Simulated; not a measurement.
# WRb2Br6, a composed functional: a self-consistent calculation at fixed positions

Program: an electronic-structure code (development build), plane waves with its own PAW datasets. The cell is a known structure type with other elements put in, at an estimated volume. It was generated, and needn't be a real material.

## Input

Lengths are in Å, energies in eV and positions fractional. Keys for the starting density, mixing and convergence are left out.

```yaml
crystal:
  lattice:
    - [0.0, 5.28843547, 5.28843547]
    - [5.28843547, 0.0, 5.28843547]
    - [5.28843547, 5.28843547, 0.0]
  atoms:
    - { symbol: W, position: [0.0, 0.0, 0.0] }
    - { symbol: Rb, position: [0.25, 0.25, 0.25] }
    - { symbol: Rb, position: [0.75, 0.75, 0.75] }
    - { symbol: Br, position: [0.2312, 0.7688, 0.7688] }
    - { symbol: Br, position: [0.7688, 0.2312, 0.7688] }
    - { symbol: Br, position: [0.7688, 0.2312, 0.2312] }
    - { symbol: Br, position: [0.2312, 0.7688, 0.2312] }
    - { symbol: Br, position: [0.7688, 0.7688, 0.2312] }
    - { symbol: Br, position: [0.2312, 0.2312, 0.7688] }
kpoints:
  mp_grid: { grid: [3, 3, 3], shift: [0.0, 0.0, 0.0] }
magnetization:
  spin_polarized: false
scf:
  occupations: { method: cold, width: 0.0211 }
  lower_state_search: "off"
hamiltonian:
  pseudopotentials: { kind: paw }
  xc: { exchange: slater, correlation: pbe }
basis:
  ecutwfc: 420
```

## Result

- Free energy: -32234.6602 eV per cell, -3581.6289 eV per atom (its zero depends on the PAW datasets)
- Energy extrapolated to zero smearing: -32234.6600 eV per cell
- Valence electrons: 74
- k-points at the start of the run: 4
- Spin: not polarised

Electrons near each atom are the smooth valence density's integral over a sphere (radii in Å: W 1.40, Rb 1.40, Br 1.40). The spheres may overlap, only waves up to 11 Å⁻¹ are summed, and the values aren't ionic charges.

| Atom | Electrons |
|---|---|
| W 1 | 12.62 |
| Rb 2 | 7.41 |
| Rb 3 | 7.41 |
| Br 4 | 6.11 |
| Br 5 | 6.11 |
| Br 6 | 6.11 |
| Br 7 | 6.11 |
| Br 8 | 6.11 |
| Br 9 | 6.11 |

Long-wave Fourier components of the smooth valence density, as its integral over the cell times exp(-iG·r), in electrons:

| h k l | d, Å | Re | Im |
|---|---|---|---|
| 0 0 1 | 6.107 | 15.7 | 0.00 |
| 0 1 0 | 6.107 | 15.7 | 0.00 |
| 1 0 0 | 6.107 | 15.7 | 0.00 |
| 1 1 1 | 6.107 | 15.7 | 0.00 |
| 0 1 1 | 5.288 | 8.53 | 0.00 |
| 1 0 1 | 5.288 | 8.53 | 0.00 |
| 1 1 0 | 5.288 | 8.53 | 0.00 |
| 1 2 1 | 3.740 | 11.9 | 0.00 |
| 2 1 1 | 3.740 | 11.9 | 0.00 |
| 0 1 -1 | 3.740 | 11.9 | 0.00 |
| 1 0 -1 | 3.740 | 11.9 | 0.00 |
| 1 1 2 | 3.740 | 11.9 | 0.00 |
| 1 -1 0 | 3.740 | 11.9 | 0.00 |
| 0 1 2 | 3.189 | 7.01 | 0.00 |

This state isn't known to be the ground state.
